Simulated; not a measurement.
# Ge2Pt4, a composed functional: a self-consistent calculation at fixed positions

Program: an electronic-structure code (development build), plane waves with its own PAW datasets. The cell is a known structure type with other elements put in, at an estimated volume. It was generated, and needn't be a real material.

## Input

Lengths are in Å, energies in eV and positions fractional. Keys for the starting density, mixing and convergence are left out.

```yaml
crystal:
  lattice:
    - [5.07623, 0.0, 0.0]
    - [0.0, 5.07623, 0.0]
    - [0.0, 0.0, 3.296796]
  atoms:
    - { symbol: Ge, position: [0.0, 0.0, 0.0] }
    - { symbol: Ge, position: [0.5, 0.5, 0.5] }
    - { symbol: Pt, position: [0.30604, 0.30604, 0.0] }
    - { symbol: Pt, position: [0.19396, 0.80604, 0.5] }
    - { symbol: Pt, position: [0.69396, 0.69396, 0.0] }
    - { symbol: Pt, position: [0.80604, 0.19396, 0.5] }
kpoints:
  mp_grid: { grid: [2, 2, 4], shift: [0, 0, 0] }
magnetization:
  spin_polarized: false
scf:
  occupations: { method: gaussian, width: 0.0609 }
hamiltonian:
  pseudopotentials: { kind: paw }
  xc: { preset: r2scan0, exx: 0.261 }
basis:
  ecutwfc: 500
```

## Result

The hybrid ran on the mesh above. Its free energy and density were then corrected to a 4×4×6 mesh, by adding the change that an r2SCAN run showed between the two meshes.

- Free energy: -58729.8407 eV per cell, -9788.3068 eV per atom (its zero depends on the PAW datasets)
- Valence electrons: 100
- k-points at the start of the run: 9
- Spin: not polarised

Electrons near each atom are the smooth valence density's integral over a sphere (radii in Å: Ge 1.40, Pt 1.40). The spheres may overlap, only waves up to 11 Å⁻¹ are summed, and the values aren't ionic charges.

| Atom | Electrons |
|---|---|
| Ge 1 | 15.63 |
| Ge 2 | 15.63 |
| Pt 3 | 17.69 |
| Pt 4 | 17.69 |
| Pt 5 | 17.69 |
| Pt 6 | 17.69 |

Long-wave Fourier components of the smooth valence density, as its integral over the cell times exp(-iG·r), in electrons:

| h k l | d, Å | Re | Im |
|---|---|---|---|
| 1 1 0 | 3.589 | 27.1 | 0.00 |
| 1 -1 0 | 3.589 | 27.1 | 0.00 |
| 0 1 1 | 2.765 | 4.53 | 0.00 |
| 0 1 -1 | 2.765 | 4.53 | 0.00 |
| 1 0 1 | 2.765 | 4.53 | 0.00 |
| 1 0 -1 | 2.765 | 4.53 | 0.00 |
| 0 2 0 | 2.538 | -10.2 | 0.00 |
| 2 0 0 | 2.538 | -10.2 | 0.00 |
| 1 1 1 | 2.428 | -30.5 | 0.00 |
| 1 1 -1 | 2.428 | -30.5 | 0.00 |
| 1 -1 1 | 2.428 | 30.5 | 0.00 |
| 1 -1 -1 | 2.428 | 30.5 | 0.00 |
| 1 2 0 | 2.270 | 19.2 | 0.00 |
| 1 -2 0 | 2.270 | -19.2 | 0.00 |

This state isn't known to be the ground state.
